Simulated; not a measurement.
# Pt3PrEu2, r2SCAN: a self-consistent calculation at fixed positions

Program: an electronic-structure code (development build), plane waves with its own PAW datasets. The cell is a crystal's, with a point defect. It was generated, and needn't be a real material.

## Input

Lengths are in Å, energies in eV and positions fractional. Keys for the starting density, mixing and convergence are left out.

```yaml
crystal:
  lattice:
    - [-0.07085, 3.905425, 3.987963]
    - [4.205499, -0.137554, 4.054666]
    - [4.10139, 3.868019, -0.033444]
  atoms:
    - { symbol: Pt, position: [0.569707, 0.639351, 0.663716] }
    - { symbol: Pt, position: [0.128506, 0.707123, 0.560314] }
    - { symbol: Pt, position: [0.595976, 0.668225, 0.169041] }
    - { symbol: Pr, position: [0.606199, 0.157851, 0.637704] }
    - { symbol: Eu, position: [0.003624, 0.018583, 0.0233] }
    - { symbol: Eu, position: [0.271873, 0.253572, 0.200288] }
kpoints:
  mp_grid: { grid: [4, 4, 4], shift: [0.5, 0.5, 0.5] }
magnetization:
  spin_polarized: false
scf:
  occupations: { method: fermi_dirac }
  lower_state_search: standard
hamiltonian:
  pseudopotentials: { kind: paw }
  xc: r2scan
basis:
  ecutwfc: 500
```

## Result

- Free energy: -62107.3286 eV per cell, -10351.2214 eV per atom (its zero depends on the PAW datasets)
- Energy extrapolated to zero smearing: -62107.0606 eV per cell
- Valence electrons: 101
- k-points at the start of the run: 32
- Spin: not polarised

Electrons near each atom are the smooth valence density's integral over a sphere (radii in Å: Pt 1.40, Pr 1.40, Eu 1.40). The spheres may overlap, only waves up to 11 Å⁻¹ are summed, and the values aren't ionic charges.

| Atom | Electrons |
|---|---|
| Pt 1 | 17.04 |
| Pt 2 | 17.12 |
| Pt 3 | 17.10 |
| Pr 4 | 10.70 |
| Eu 5 | 14.81 |
| Eu 6 | 14.84 |

Long-wave Fourier components of the smooth valence density, as its integral over the cell times exp(-iG·r), in electrons:

| h k l | d, Å | Re | Im |
|---|---|---|---|
| 0 1 0 | 4.804 | -2.86 | 16.0 |
| 1 0 0 | 4.698 | -10.9 | -3.73 |
| 0 0 1 | 4.645 | -2.78 | -2.32 |
| 1 1 1 | 4.590 | -11.4 | -0.33 |
| 0 1 1 | 4.186 | 3.55 | -14.0 |
| 1 1 0 | 4.037 | 9.88 | -6.87 |
| 1 0 1 | 3.952 | -2.15 | 0.60 |
| 1 -1 0 | 2.937 | 23.4 | 2.05 |
| 1 2 1 | 2.916 | 19.2 | -12.3 |
| 1 0 -1 | 2.895 | 12.3 | 3.73 |
| 0 1 -1 | 2.860 | 18.8 | -8.83 |
| 1 1 2 | 2.814 | 12.7 | 10.3 |
| 2 1 1 | 2.790 | 12.9 | -6.78 |
| 0 2 1 | 2.545 | 17.8 | 10.9 |

This state isn't known to be the ground state.
